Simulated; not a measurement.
# Fe2Ge4, a composed functional: a self-consistent calculation at fixed positions

Program: an electronic-structure code (development build), plane waves with its own PAW datasets. The cell is a known structure type with other elements put in, at an estimated volume. It was generated, and needn't be a real material.

## Input

Lengths are in Å, energies in eV and positions fractional. Keys for the starting density, mixing and convergence are left out.

```yaml
crystal:
  lattice:
    - [5.239446, 0.0, 0.0]
    - [0.0, 5.239446, 0.0]
    - [0.0, 0.0, 3.693896]
  atoms:
    - { symbol: Fe, position: [0.0, 0.0, 0.0], spin: 4.0 }
    - { symbol: Fe, position: [0.5, 0.5, 0.5], spin: -4.0 }
    - { symbol: Ge, position: [0.301, 0.301, 0.0], spin: 0.0 }
    - { symbol: Ge, position: [0.199, 0.801, 0.5], spin: 0.0 }
    - { symbol: Ge, position: [0.699, 0.699, 0.0], spin: 0.0 }
    - { symbol: Ge, position: [0.801, 0.199, 0.5], spin: 0.0 }
kpoints:
  mp_grid: { grid: [4, 4, 5], shift: [0, 0, 0] }
magnetization:
  spin_polarized: true
scf:
  occupations: { method: fermi_dirac, width: 0.0382 }
hamiltonian:
  pseudopotentials: { kind: paw }
  xc:
    exchange: pbe
    correlation: pbe
    exx: [{ coeff: 0.317, omega: 0.808 }, { coeff: 0.082 }]
basis:
  ecutwfc: 420
```

## Result

- Free energy: -26138.5857 eV per cell, -4356.4310 eV per atom (its zero depends on the PAW datasets)
- Energy extrapolated to zero smearing: -26138.5833 eV per cell
- Valence electrons: 88
- k-points at the start of the run: 21
- Spin: collinear
- Total spin moment of the cell: about 0.0 μB

Electrons near each atom are the smooth valence density's integral over a sphere (radii in Å: Fe 1.40, Ge 1.40). The spheres may overlap, only waves up to 11 Å⁻¹ are summed, and the values aren't ionic charges. The spin moments are the program's own, from other spheres that don't overlap.

| Atom | Electrons | Spin moment, μB |
|---|---|---|
| Fe 1 | 16.30 | 2.21 |
| Fe 2 | 16.30 | -2.21 |
| Ge 3 | 13.12 | 0.02 |
| Ge 4 | 13.12 | -0.02 |
| Ge 5 | 13.12 | 0.02 |
| Ge 6 | 13.12 | -0.02 |

Long-wave Fourier components of the smooth valence density, as the integral over the cell of the density times exp(-iG·r), in electrons:

| h k l | d, Å | Re | Im |
|---|---|---|---|
| 1 1 0 | 3.705 | 29.8 | 0.00 |
| 1 -1 0 | 3.705 | 29.8 | 0.00 |
| 0 1 1 | 3.019 | 10.9 | 0.00 |
| 0 1 -1 | 3.019 | 10.9 | 0.00 |
| 1 0 1 | 3.019 | 10.9 | 0.00 |
| 1 0 -1 | 3.019 | 10.9 | 0.00 |
| 0 2 0 | 2.620 | -7.56 | 0.00 |
| 2 0 0 | 2.620 | -7.56 | 0.00 |
| 1 1 1 | 2.616 | -31.9 | 0.00 |
| 1 1 -1 | 2.616 | -31.9 | 0.00 |
| 1 -1 1 | 2.616 | 31.9 | 0.00 |
| 1 -1 -1 | 2.616 | 31.9 | 0.00 |
| 1 2 0 | 2.343 | 18.5 | 0.00 |
| 1 -2 0 | 2.343 | -18.5 | 0.00 |

This state isn't known to be the ground state.
